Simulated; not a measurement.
# S4Fe2K2Ir3CeIn2, PBE: a self-consistent calculation at fixed positions

Program: an electronic-structure code (development build), plane waves with its own PAW datasets. The cell is a stack of two films. It was generated, and needn't be a real material.

## Input

Lengths are in Å, energies in eV and positions fractional. Keys for the starting density, mixing and convergence are left out.

```yaml
crystal:
  lattice:
    - [6.869514, -0.044002, 0.004394]
    - [-2.598671, -5.614674, -0.075095]
    - [0.005754, 0.117385, 9.073854]
  atoms:
    - { symbol: S, position: [0.911479, 0.406113, 0.038895] }
    - { symbol: S, position: [0.723838, 0.222898, 0.432451] }
    - { symbol: S, position: [0.80229, 0.856059, 0.153206] }
    - { symbol: S, position: [0.275099, 0.334842, 0.315783] }
    - { symbol: Fe, position: [0.092965, 0.351303, 0.512867] }
    - { symbol: Fe, position: [0.913323, 0.203844, 0.233599] }
    - { symbol: K, position: [0.716314, 0.707248, 0.509758] }
    - { symbol: K, position: [0.283175, 0.843402, 0.238271] }
    - { symbol: Ir, position: [0.806186, 0.332049, 0.707858] }
    - { symbol: Ir, position: [0.513104, 0.433753, 0.88208] }
    - { symbol: Ir, position: [0.499865, 0.933328, 0.879299] }
    - { symbol: Ce, position: [0.013751, 0.931405, 0.882612] }
    - { symbol: In, position: [0.415781, 0.129829, 0.650801] }
    - { symbol: In, position: [0.216404, 0.54568, 0.766258] }
kpoints:
  mp_grid: { grid: [3, 3, 2], shift: [0.0, 0.5, 0.0] }
magnetization:
  spin_polarized: false
scf:
  occupations: { method: fermi_dirac, width: 0.0375 }
  lower_state_search: "off"
hamiltonian:
  pseudopotentials: { kind: paw }
  xc: pbe
total_charge: -1
basis:
  ecutwfc: 420
```

## Result

- Free energy: -69212.4659 eV per cell, -4943.7476 eV per atom (its zero depends on the PAW datasets)
- Energy extrapolated to zero smearing: -69212.4043 eV per cell
- Valence electrons: 164
- k-points at the start of the run: 10
- Spin: not polarised

Electrons near each atom are the smooth valence density's integral over a sphere (radii in Å: S 1.32, Fe 1.40, K 1.40, Ir 1.40, Ce 1.40, In 1.40). The spheres may overlap, only waves up to 11 Å⁻¹ are summed, and the values aren't ionic charges.

| Atom | Electrons |
|---|---|
| S 1 | 5.21 |
| S 2 | 5.39 |
| S 3 | 5.41 |
| S 4 | 5.32 |
| Fe 5 | 15.67 |
| Fe 6 | 16.10 |
| K 7 | 7.86 |
| K 8 | 7.84 |
| Ir 9 | 15.94 |
| Ir 10 | 15.73 |
| Ir 11 | 15.78 |
| Ce 12 | 9.23 |
| In 13 | 11.70 |
| In 14 | 11.76 |

Long-wave Fourier components of the smooth valence density, as its integral over the cell times exp(-iG·r), in electrons:

| h k l | d, Å | Re | Im |
|---|---|---|---|
| 0 0 1 | 9.072 | 1.19 | 31.3 |
| 1 0 0 | 6.252 | 2.98 | 4.60 |
| 0 1 0 | 5.630 | -7.29 | -33.7 |
| 1 -1 0 | 5.456 | -19.1 | 19.9 |
| 1 0 -1 | 5.171 | -17.8 | 27.5 |
| 1 0 1 | 5.125 | -9.78 | -22.4 |
| 0 1 -1 | 4.840 | 8.52 | 32.7 |
| 0 1 1 | 4.729 | 13.0 | 5.03 |
| 1 -1 1 | 4.710 | 19.4 | -18.0 |
| 1 -1 -1 | 4.641 | -14.0 | 1.48 |
| 0 0 2 | 4.536 | -19.7 | 13.3 |
| 1 0 -2 | 3.688 | -8.62 | 22.5 |
| 1 0 2 | 3.655 | 4.97 | -15.4 |
| 0 1 -2 | 3.578 | 4.72 | 8.45 |

This state isn't known to be the ground state.
